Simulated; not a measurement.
# F3NaNi, B3LYP: a self-consistent calculation at fixed positions

Program: an electronic-structure code (development build), plane waves with its own PAW datasets. The cell is a known structure type with other elements put in, at an estimated volume. It was generated, and needn't be a real material.

## Input

Lengths are in Å, energies in eV and positions fractional. Keys for the starting density, mixing and convergence are left out.

```yaml
crystal:
  lattice:
    - [3.812212, 0.0, 0.0]
    - [0.0, 3.812212, 0.0]
    - [0.0, 0.0, 3.812212]
  atoms:
    - { symbol: F, position: [0.5, 0.0, 0.0], spin: 0.0 }
    - { symbol: F, position: [0.0, 0.5, 0.0], spin: 0.0 }
    - { symbol: F, position: [0.0, 0.0, 0.5], spin: 0.0 }
    - { symbol: Na, position: [0.5, 0.5, 0.5], spin: 0.0 }
    - { symbol: Ni, position: [0.0, 0.0, 0.0], spin: 2.0 }
kpoints:
  mp_grid: { grid: [3, 3, 3], shift: [0, 0, 0] }
magnetization:
  spin_polarized: true
scf:
  occupations: { method: cold, width: 0.1079 }
hamiltonian:
  pseudopotentials: { kind: paw }
  xc: b3lyp
basis:
  ecutwfc: 420
```

## Result

The hybrid ran on the mesh above. Its free energy and density were then corrected to a 5×5×5 mesh, by adding the change that a BLYP run showed between the two meshes.

- Free energy: -9771.8892 eV per cell, -1954.3778 eV per atom (its zero depends on the PAW datasets)
- Valence electrons: 48
- k-points at the start of the run: 4
- Spin: collinear
- Total spin moment of the cell: about 2.0 μB

Electrons near each atom are the smooth valence density's integral over a sphere (radii in Å: F 0.96, Na 1.40, Ni 1.38). The spheres may overlap, only waves up to 11 Å⁻¹ are summed, and the values aren't ionic charges. The spin moments are the program's own, from other spheres that don't overlap.

| Atom | Electrons | Spin moment, μB |
|---|---|---|
| F 1 | 6.81 | 0.07 |
| F 2 | 6.81 | 0.07 |
| F 3 | 6.81 | 0.07 |
| Na 4 | 8.19 | 0.00 |
| Ni 5 | 18.38 | 1.73 |

Long-wave Fourier components of the smooth valence density, as the integral over the cell of the density times exp(-iG·r), in electrons:

| h k l | d, Å | Re | Im |
|---|---|---|---|
| 0 0 1 | 3.812 | 13.6 | 0.00 |
| 0 1 0 | 3.812 | 13.6 | 0.00 |
| 1 0 0 | 3.812 | 13.6 | 0.00 |
| 0 1 1 | 2.696 | 13.9 | 0.00 |
| 0 1 -1 | 2.696 | 13.9 | 0.00 |
| 1 0 1 | 2.696 | 13.9 | 0.00 |
| 1 0 -1 | 2.696 | 13.9 | 0.00 |
| 1 1 0 | 2.696 | 13.9 | 0.00 |
| 1 -1 0 | 2.696 | 13.9 | 0.00 |
| 1 1 1 | 2.201 | -7.68 | 0.00 |
| 1 1 -1 | 2.201 | -7.68 | 0.00 |
| 1 -1 1 | 2.201 | -7.68 | 0.00 |
| 1 -1 -1 | 2.201 | -7.68 | 0.00 |
| 0 0 2 | 1.906 | 26.6 | 0.00 |

This state isn't known to be the ground state. The atoms' spin moments are those before the correction to the finer mesh.
